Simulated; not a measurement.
# Zr2In2Au4, a composed functional: a self-consistent calculation at fixed positions

Program: an electronic-structure code (development build), plane waves with its own PAW datasets. The cell is a known structure type with other elements put in, at an estimated volume, with no exact symmetry. It was generated, and needn't be a real material.

## Input

Lengths are in Å, energies in eV and positions fractional. Keys for the starting density, mixing and convergence are left out.

```yaml
crystal:
  lattice:
    - [-3.38883765, 0.02453587, 3.3940886]
    - [3.44013773, 0.01558538, 3.44538868]
    - [-0.00895049, 6.56227094, 0.04012024]
  atoms:
    - { symbol: Zr, position: [0.962965, 0.025987, 0.504255] }
    - { symbol: Zr, position: [0.559114, 0.493507, 0.017914] }
    - { symbol: In, position: [0.986744, 0.03796, 0.011128] }
    - { symbol: In, position: [0.488804, 0.54974, 0.49723] }
    - { symbol: Au, position: [0.992156, 0.532868, 0.267503] }
    - { symbol: Au, position: [0.527843, 0.962016, 0.79707] }
    - { symbol: Au, position: [0.94045, 0.52515, 0.70947] }
    - { symbol: Au, position: [0.489543, 0.013329, 0.221818] }
kpoints:
  mp_grid: { grid: [2, 2, 2], shift: [0, 0, 0] }
magnetization:
  spin_polarized: false
scf:
  occupations: { method: fermi_dirac }
hamiltonian:
  pseudopotentials: { kind: paw }
  xc:
    exchange: pbe
    correlation: pbe
    exx: { coeff: 0.381, omega: 0.288 }
basis:
  ecutwfc: 420
```

## Result

The hybrid ran on the mesh above. Its free energy and density were then corrected to a 4×4×3 mesh, by adding the change that a PBE run showed between the two meshes.

- Free energy: -72199.9076 eV per cell, -9024.9885 eV per atom (its zero depends on the PAW datasets)
- Valence electrons: 126
- k-points at the start of the run: 8
- Spin: not polarised

Electrons near each atom are the smooth valence density's integral over a sphere (radii in Å: Zr 1.40, In 1.40, Au 1.40). The spheres may overlap, only waves up to 11 Å⁻¹ are summed, and the values aren't ionic charges.

| Atom | Electrons |
|---|---|
| Zr 1 | 9.90 |
| Zr 2 | 10.05 |
| In 3 | 11.60 |
| In 4 | 11.60 |
| Au 5 | 18.10 |
| Au 6 | 18.10 |
| Au 7 | 18.12 |
| Au 8 | 18.11 |

Long-wave Fourier components of the smooth valence density, as its integral over the cell times exp(-iG·r), in electrons:

| h k l | d, Å | Re | Im |
|---|---|---|---|
| 0 0 1 | 6.562 | 1.72 | -2.79 |
| 0 1 0 | 4.869 | 0.10 | 6.99 |
| 1 0 0 | 4.796 | -0.49 | 13.5 |
| 0 1 1 | 3.922 | 10.5 | -4.09 |
| 0 1 -1 | 3.898 | 17.9 | -4.29 |
| 1 0 1 | 3.891 | -14.7 | 1.37 |
| 1 0 -1 | 3.853 | -0.12 | 1.79 |
| 1 1 0 | 3.419 | -22.2 | -6.41 |
| 1 -1 0 | 3.414 | -20.6 | -0.97 |
| 0 0 2 | 3.281 | -16.9 | -3.40 |
| 1 1 1 | 3.047 | 3.39 | -1.82 |
| 1 -1 1 | 3.032 | -4.93 | -0.59 |
| 1 -1 -1 | 3.025 | 2.26 | -3.73 |
| 1 1 -1 | 3.018 | -6.43 | -1.11 |

This state isn't known to be the ground state.
